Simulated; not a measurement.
# TeCs2I6, r2SCAN: a self-consistent calculation at fixed positions

Program: an electronic-structure code (development build), plane waves with its own PAW datasets. The cell is a known structure type with other elements put in, at an estimated volume. It was generated, and needn't be a real material.

## Input

Lengths are in Å, energies in eV and positions fractional. Keys for the starting density, mixing and convergence are left out.

```yaml
crystal:
  lattice:
    - [0.0, 5.812335, 5.812335]
    - [5.812335, 0.0, 5.812335]
    - [5.812335, 5.812335, 0.0]
  atoms:
    - { symbol: Te, position: [0.0, 0.0, 0.0] }
    - { symbol: Cs, position: [0.25, 0.25, 0.25] }
    - { symbol: Cs, position: [0.75, 0.75, 0.75] }
    - { symbol: I, position: [0.76, 0.24, 0.24] }
    - { symbol: I, position: [0.24, 0.76, 0.24] }
    - { symbol: I, position: [0.24, 0.76, 0.76] }
    - { symbol: I, position: [0.76, 0.24, 0.76] }
    - { symbol: I, position: [0.24, 0.24, 0.76] }
    - { symbol: I, position: [0.76, 0.76, 0.24] }
kpoints:
  mp_grid: { grid: [3, 3, 3], shift: [0.0, 0.0, 0.0] }
magnetization:
  spin_polarized: false
scf:
  occupations: { method: fermi_dirac }
  lower_state_search: "off"
hamiltonian:
  pseudopotentials: { kind: paw }
  xc: r2scan
basis:
  ecutwfc: 500
```

## Result

- Free energy: -63542.6966 eV per cell, -7060.2996 eV per atom (its zero depends on the PAW datasets)
- Energy extrapolated to zero smearing: -63542.6966 eV per cell
- Valence electrons: 136
- k-points at the start of the run: 4
- Spin: not polarised

Electrons near each atom are the smooth valence density's integral over a sphere (radii in Å: Te 1.40, Cs 1.40, I 1.40). The spheres may overlap, only waves up to 11 Å⁻¹ are summed, and the values aren't ionic charges.

| Atom | Electrons |
|---|---|
| Te 1 | 14.05 |
| Cs 2 | 6.68 |
| Cs 3 | 6.68 |
| I 4 | 15.13 |
| I 5 | 15.13 |
| I 6 | 15.13 |
| I 7 | 15.13 |
| I 8 | 15.13 |
| I 9 | 15.13 |

Long-wave Fourier components of the smooth valence density, as its integral over the cell times exp(-iG·r), in electrons:

| h k l | d, Å | Re | Im |
|---|---|---|---|
| 0 0 1 | 6.712 | 19.6 | 0.00 |
| 0 1 0 | 6.712 | 19.6 | 0.00 |
| 1 0 0 | 6.712 | 19.6 | 0.00 |
| 1 1 1 | 6.712 | 19.6 | 0.00 |
| 0 1 1 | 5.812 | 29.8 | 0.00 |
| 1 0 1 | 5.812 | 29.8 | 0.00 |
| 1 1 0 | 5.812 | 29.8 | 0.00 |
| 0 1 -1 | 4.110 | -3.95 | 0.00 |
| 1 0 -1 | 4.110 | -3.95 | 0.00 |
| 1 1 2 | 4.110 | -3.95 | 0.00 |
| 1 2 1 | 4.110 | -3.95 | 0.00 |
| 1 -1 0 | 4.110 | -3.95 | 0.00 |
| 2 1 1 | 4.110 | -3.95 | 0.00 |
| 0 1 2 | 3.505 | 8.99 | 0.00 |

This state isn't known to be the ground state.
